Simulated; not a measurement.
# Cd2Yb4S8, r2SCAN +U: a self-consistent calculation at fixed positions

Program: an electronic-structure code (development build), plane waves with its own PAW datasets. The cell is a known structure type with other elements put in, at an estimated volume. It was generated, and needn't be a real material.

## Input

Lengths are in Å, energies in eV and positions fractional. Keys for the starting density, mixing and convergence are left out.

```yaml
crystal:
  lattice:
    - [0.0, 5.479178, 5.479178]
    - [5.479178, 0.0, 5.479178]
    - [5.479178, 5.479178, 0.0]
  atoms:
    - { symbol: Cd, position: [0.0, 0.0, 0.0] }
    - { symbol: Cd, position: [0.25, 0.25, 0.25] }
    - { symbol: Yb, position: [0.625, 0.625, 0.625] }
    - { symbol: Yb, position: [0.125, 0.625, 0.625] }
    - { symbol: Yb, position: [0.625, 0.625, 0.125] }
    - { symbol: Yb, position: [0.625, 0.125, 0.625] }
    - { symbol: S, position: [0.378, 0.378, 0.378] }
    - { symbol: S, position: [0.384, 0.872, 0.872] }
    - { symbol: S, position: [0.378, 0.378, 0.866] }
    - { symbol: S, position: [0.872, 0.384, 0.872] }
    - { symbol: S, position: [0.866, 0.378, 0.378] }
    - { symbol: S, position: [0.872, 0.872, 0.872] }
    - { symbol: S, position: [0.378, 0.866, 0.378] }
    - { symbol: S, position: [0.872, 0.872, 0.384] }
kpoints:
  mp_grid: { grid: [3, 3, 3], shift: [0.0, 0.0, 0.0] }
magnetization:
  spin_polarized: false
scf:
  occupations: { method: fermi_dirac }
hamiltonian:
  pseudopotentials: { kind: paw }
  xc: r2scan
  hubbard:
    projectors: all-electron-ortho-atomic
    sites: [{ species: Yb, l: f, u_eff: 4.39 }]
basis:
  ecutwfc: 500
```

## Result

- Free energy: -79024.8700 eV per cell, -5644.6336 eV per atom (its zero depends on the PAW datasets)
- Energy extrapolated to zero smearing: -79024.6654 eV per cell
- Valence electrons: 184
- k-points at the start of the run: 4
- Spin: not polarised

Electrons near each atom are the smooth valence density's integral over a sphere (radii in Å: Cd 1.40, Yb 1.40, S 1.32). The spheres may overlap, only waves up to 11 Å⁻¹ are summed, and the values aren't ionic charges.

| Atom | Electrons |
|---|---|
| Cd 1 | 18.89 |
| Cd 2 | 18.89 |
| Yb 3 | 22.11 |
| Yb 4 | 22.11 |
| Yb 5 | 22.11 |
| Yb 6 | 22.11 |
| S 7 | 5.41 |
| S 8 | 5.41 |
| S 9 | 5.41 |
| S 10 | 5.41 |
| S 11 | 5.41 |
| S 12 | 5.41 |
| S 13 | 5.41 |
| S 14 | 5.41 |

Eigenvalues of the Hubbard occupation matrices (for one spin):

- Yb 3 4f: 0.89 0.96 0.96 1.00 1.00 1.00 1.00
- Yb 4 4f: 0.89 0.96 0.96 1.00 1.00 1.00 1.00
- Yb 5 4f: 0.89 0.96 0.96 1.00 1.00 1.00 1.00
- Yb 6 4f: 0.89 0.96 0.96 1.00 1.00 1.00 1.00

Long-wave Fourier components of the smooth valence density, as its integral over the cell times exp(-iG·r), in electrons:

| h k l | d, Å | Re | Im |
|---|---|---|---|
| 0 0 1 | 6.327 | -13.3 | 13.3 |
| 0 1 0 | 6.327 | -13.3 | 13.3 |
| 1 0 0 | 6.327 | -13.3 | 13.3 |
| 1 1 1 | 6.327 | -13.3 | -13.3 |
| 0 1 -1 | 3.874 | 30.8 | 0.00 |
| 1 0 -1 | 3.874 | 30.8 | 0.00 |
| 1 1 2 | 3.874 | 30.8 | 0.00 |
| 1 2 1 | 3.874 | 30.8 | 0.00 |
| 1 -1 0 | 3.874 | 30.8 | 0.00 |
| 2 1 1 | 3.874 | 30.8 | 0.00 |
| 0 1 2 | 3.304 | 38.6 | 38.6 |
| 0 2 1 | 3.304 | 38.6 | 38.6 |
| 1 0 2 | 3.304 | 38.6 | 38.6 |
| 1 1 -1 | 3.304 | 38.6 | -38.6 |

This state isn't known to be the ground state.
